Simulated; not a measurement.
# Yb4Mg4Pd4, PBE: a self-consistent calculation at fixed positions

Program: an electronic-structure code (development build), plane waves with its own PAW datasets. The cell is disordered. It was generated, and needn't be a real material.

## Input

Lengths are in Å, energies in eV and positions fractional. Keys for the starting density, mixing and convergence are left out.

```yaml
crystal:
  lattice:
    - [6.71168, -0.46069, 0.00452]
    - [-0.417148, 7.01871, -0.604404]
    - [0.173277, -0.867934, 5.903446]
  atoms:
    - { symbol: Yb, position: [0.71062, 0.174382, 0.998512] }
    - { symbol: Yb, position: [0.950291, 0.169107, 0.438884] }
    - { symbol: Yb, position: [0.423129, 0.5003, 0.981795] }
    - { symbol: Yb, position: [0.974952, 0.529642, 0.858801] }
    - { symbol: Mg, position: [0.401262, 0.821965, 0.387891] }
    - { symbol: Mg, position: [0.742803, 0.814854, 0.146952] }
    - { symbol: Mg, position: [0.072451, 0.559728, 0.341057] }
    - { symbol: Mg, position: [0.172656, 0.915863, 0.084758] }
    - { symbol: Pd, position: [0.372616, 0.24946, 0.318784] }
    - { symbol: Pd, position: [0.994316, 0.86643, 0.672118] }
    - { symbol: Pd, position: [0.335573, 0.088652, 0.759935] }
    - { symbol: Pd, position: [0.645344, 0.633959, 0.575371] }
kpoints:
  mp_grid: { grid: [3, 3, 3], shift: [0.0, 0.0, 0.5] }
magnetization:
  spin_polarized: false
scf:
  occupations: { method: cold, width: 0.0343 }
  lower_state_search: "off"
hamiltonian:
  pseudopotentials: { kind: paw }
  xc: pbe
basis:
  ecutwfc: 420
```

## Result

- Free energy: -90765.7941 eV per cell, -7563.8162 eV per atom (its zero depends on the PAW datasets)
- Energy extrapolated to zero smearing: -90765.7935 eV per cell
- Valence electrons: 208
- k-points at the start of the run: 14
- Spin: not polarised

Electrons near each atom are the smooth valence density's integral over a sphere (radii in Å: Yb 1.40, Mg 1.40, Pd 1.40). The spheres may overlap, only waves up to 11 Å⁻¹ are summed, and the values aren't ionic charges.

| Atom | Electrons |
|---|---|
| Yb 1 | 22.12 |
| Yb 2 | 22.16 |
| Yb 3 | 22.13 |
| Yb 4 | 22.22 |
| Mg 5 | 9.12 |
| Mg 6 | 9.10 |
| Mg 7 | 9.08 |
| Mg 8 | 9.16 |
| Pd 9 | 17.15 |
| Pd 10 | 17.33 |
| Pd 11 | 17.26 |
| Pd 12 | 17.12 |

Long-wave Fourier components of the smooth valence density, as its integral over the cell times exp(-iG·r), in electrons:

| h k l | d, Å | Re | Im |
|---|---|---|---|
| 0 1 0 | 6.815 | -1.68 | -10.6 |
| 1 0 0 | 6.673 | 8.73 | 0.56 |
| 0 0 1 | 5.808 | 10.1 | 9.10 |
| 1 -1 0 | 5.087 | 11.5 | -11.0 |
| 0 1 -1 | 5.022 | -3.37 | -1.55 |
| 1 1 0 | 4.503 | 5.05 | 6.07 |
| 1 0 1 | 4.404 | -23.3 | 16.6 |
| 1 0 -1 | 4.358 | -12.6 | -9.30 |
| 1 -1 1 | 4.217 | 3.12 | -9.10 |
| 0 1 1 | 3.994 | -29.6 | -13.3 |
| 1 1 -1 | 3.835 | 5.09 | 44.4 |
| 1 -1 -1 | 3.527 | -47.8 | -5.55 |
| 0 2 0 | 3.408 | 3.87 | -34.6 |
| 2 0 0 | 3.336 | 23.7 | 28.3 |

This state isn't known to be the ground state.
